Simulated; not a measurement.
# O6F2Be4B2, a composed functional: a self-consistent calculation at fixed positions

Program: an electronic-structure code (development build), plane waves with its own PAW datasets. The cell is strained, with displaced atoms. It was generated, and needn't be a real material.

## Input

Lengths are in Å, energies in eV and positions fractional. Keys for the starting density, mixing and convergence are left out.

```yaml
crystal:
  lattice:
    - [3.836639, 2.176387, 0.079908]
    - [3.886436, -2.262622, 0.007098]
    - [2.472823, -0.165053, -8.248047]
  atoms:
    - { symbol: O, position: [0.053042, 0.921434, 0.244007] }
    - { symbol: O, position: [0.963595, 0.058934, 0.755813] }
    - { symbol: F, position: [0.502788, 0.968818, 0.025124] }
    - { symbol: F, position: [0.984096, 0.498193, 0.501688] }
    - { symbol: Be, position: [0.432707, 0.950594, 0.175154] }
    - { symbol: Be, position: [0.046556, 0.559419, 0.331218] }
    - { symbol: Be, position: [0.527621, 0.111548, 0.815304] }
    - { symbol: Be, position: [0.963635, 0.437845, 0.700839] }
    - { symbol: B, position: [0.760033, 0.271741, 0.239105] }
    - { symbol: B, position: [0.248113, 0.755229, 0.750454] }
    - { symbol: O, position: [0.596243, 0.707244, 0.765419] }
    - { symbol: O, position: [0.257591, 0.424712, 0.753571] }
    - { symbol: O, position: [0.435806, 0.236752, 0.258703] }
    - { symbol: O, position: [0.75907, 0.533199, 0.255262] }
kpoints:
  mp_grid: { grid: [5, 5, 2], shift: [0.0, 0.5, 0.0] }
magnetization:
  spin_polarized: false
scf:
  occupations: { method: methfessel_paxton, width: 0.0272 }
  lower_state_search: "off"
hamiltonian:
  pseudopotentials: { kind: paw }
  xc: { exchange: r2scan, correlation: pbesol }
basis:
  ecutwfc: 500
```

## Result

- Free energy: -5748.9536 eV per cell, -410.6395 eV per atom (its zero depends on the PAW datasets)
- Energy extrapolated to zero smearing: -5748.9536 eV per cell
- Valence electrons: 64
- k-points at the start of the run: 26
- Spin: not polarised

Electrons near each atom are the smooth valence density's integral over a sphere (radii in Å: O 0.95, F 0.96, Be 1.31, B 1.15). The spheres may overlap, only waves up to 11 Å⁻¹ are summed, and the values aren't ionic charges.

| Atom | Electrons |
|---|---|
| O 1 | 5.98 |
| O 2 | 6.05 |
| F 3 | 6.95 |
| F 4 | 6.90 |
| Be 5 | 6.39 |
| Be 6 | 5.52 |
| Be 7 | 4.33 |
| Be 8 | 5.54 |
| B 9 | 5.46 |
| B 10 | 4.89 |
| O 11 | 5.96 |
| O 12 | 6.17 |
| O 13 | 5.95 |
| O 14 | 6.18 |

Long-wave Fourier components of the smooth valence density, as the integral over the cell of the density times exp(-iG·r), in electrons:

| h k l | d, Å | Re | Im |
|---|---|---|---|
| 0 0 1 | 8.272 | 0.78 | -1.10 |
| 0 0 2 | 4.136 | -25.1 | 0.03 |
| 0 1 0 | 3.829 | -1.60 | -0.03 |
| 1 1 1 | 3.800 | 1.42 | -0.16 |
| 1 0 0 | 3.788 | 1.06 | 0.87 |
| 0 1 1 | 3.726 | 9.26 | -0.28 |
| 1 1 0 | 3.711 | -8.70 | -2.48 |
| 1 0 1 | 3.600 | -8.20 | 0.69 |
| 1 0 -1 | 3.306 | -16.4 | -1.44 |
| 0 1 -1 | 3.268 | 16.0 | 3.64 |
| 1 1 2 | 3.243 | -15.6 | 0.08 |
| 0 1 2 | 3.085 | 1.20 | -0.46 |
| 1 1 -1 | 3.083 | -0.18 | -1.58 |
| 1 0 2 | 2.964 | -1.24 | 0.99 |

This state isn't known to be the ground state.
